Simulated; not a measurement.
# Rb2O6C6, PBE: a self-consistent calculation at fixed positions

Program: an electronic-structure code (development build), plane waves with its own PAW datasets. The cell matches entry 7051226 of the Crystallography Open Database, at 0.982 times its volume per atom.

## Input

Lengths are in Å, energies in eV and positions fractional. Keys for the starting density, mixing and convergence are left out.

```yaml
crystal:
  lattice:
    - [6.222132, 4.151069, 0.0]
    - [6.222132, -4.151069, 0.0]
    - [0.450973, 0.0, -3.710342]
  atoms:
    - { symbol: Rb, position: [0.66195, 0.66195, 0.9178] }
    - { symbol: Rb, position: [0.33805, 0.33805, 0.0822] }
    - { symbol: O, position: [0.3267, 0.6733, 0.5] }
    - { symbol: O, position: [0.6733, 0.3267, 0.5] }
    - { symbol: O, position: [0.3259, 0.0047, 0.7406] }
    - { symbol: O, position: [0.9953, 0.6741, 0.2594] }
    - { symbol: O, position: [0.6741, 0.9953, 0.2594] }
    - { symbol: O, position: [0.0047, 0.3259, 0.7406] }
    - { symbol: C, position: [0.1768, 0.8232, 0.5] }
    - { symbol: C, position: [0.8232, 0.1768, 0.5] }
    - { symbol: C, position: [0.1768, 0.001, 0.6286] }
    - { symbol: C, position: [0.999, 0.8232, 0.3714] }
    - { symbol: C, position: [0.8232, 0.999, 0.3714] }
    - { symbol: C, position: [0.001, 0.1768, 0.6286] }
kpoints:
  mp_grid: { grid: [3, 3, 5], shift: [0.0, 0.0, 0.0] }
magnetization:
  spin_polarized: false
scf:
  occupations: { method: fermi_dirac }
  lower_state_search: "off"
hamiltonian:
  pseudopotentials: { kind: paw }
  xc: pbe
basis:
  ecutwfc: 420
```

## Result

- Free energy: -11443.3590 eV per cell, -817.3828 eV per atom (its zero depends on the PAW datasets)
- Energy extrapolated to zero smearing: -11443.3569 eV per cell
- Valence electrons: 78
- k-points at the start of the run: 16
- Spin: not polarised

Electrons near each atom are the smooth valence density's integral over a sphere (radii in Å: Rb 1.40, O 0.95, C 1.06). The spheres may overlap, only waves up to 11 Å⁻¹ are summed, and the values aren't ionic charges.

| Atom | Electrons |
|---|---|
| Rb 1 | 7.47 |
| Rb 2 | 7.47 |
| O 3 | 5.93 |
| O 4 | 5.93 |
| O 5 | 5.93 |
| O 6 | 5.93 |
| O 7 | 5.93 |
| O 8 | 5.93 |
| C 9 | 5.23 |
| C 10 | 5.23 |
| C 11 | 5.25 |
| C 12 | 5.25 |
| C 13 | 5.25 |
| C 14 | 5.25 |

Long-wave Fourier components of the smooth valence density, as its integral over the cell times exp(-iG·r), in electrons:

| h k l | d, Å | Re | Im |
|---|---|---|---|
| 0 1 0 | 6.891 | 6.22 | 0.00 |
| 1 0 0 | 6.891 | 6.22 | 0.00 |
| 1 1 0 | 6.177 | 6.60 | 0.00 |
| 1 -1 0 | 4.151 | -1.57 | 0.00 |
| 0 0 1 | 3.710 | -14.8 | 0.00 |
| 1 2 0 | 3.689 | -3.17 | 0.00 |
| 2 1 0 | 3.689 | -3.17 | 0.00 |
| 0 2 0 | 3.445 | -6.65 | 0.00 |
| 2 0 0 | 3.445 | -6.65 | 0.00 |
| 1 1 1 | 3.365 | 6.51 | 0.00 |
| 0 1 1 | 3.363 | 0.48 | 0.00 |
| 1 0 1 | 3.363 | 0.48 | 0.00 |
| 0 1 -1 | 3.179 | -14.7 | 0.00 |
| 1 0 -1 | 3.179 | -14.7 | 0.00 |

This state isn't known to be the ground state.
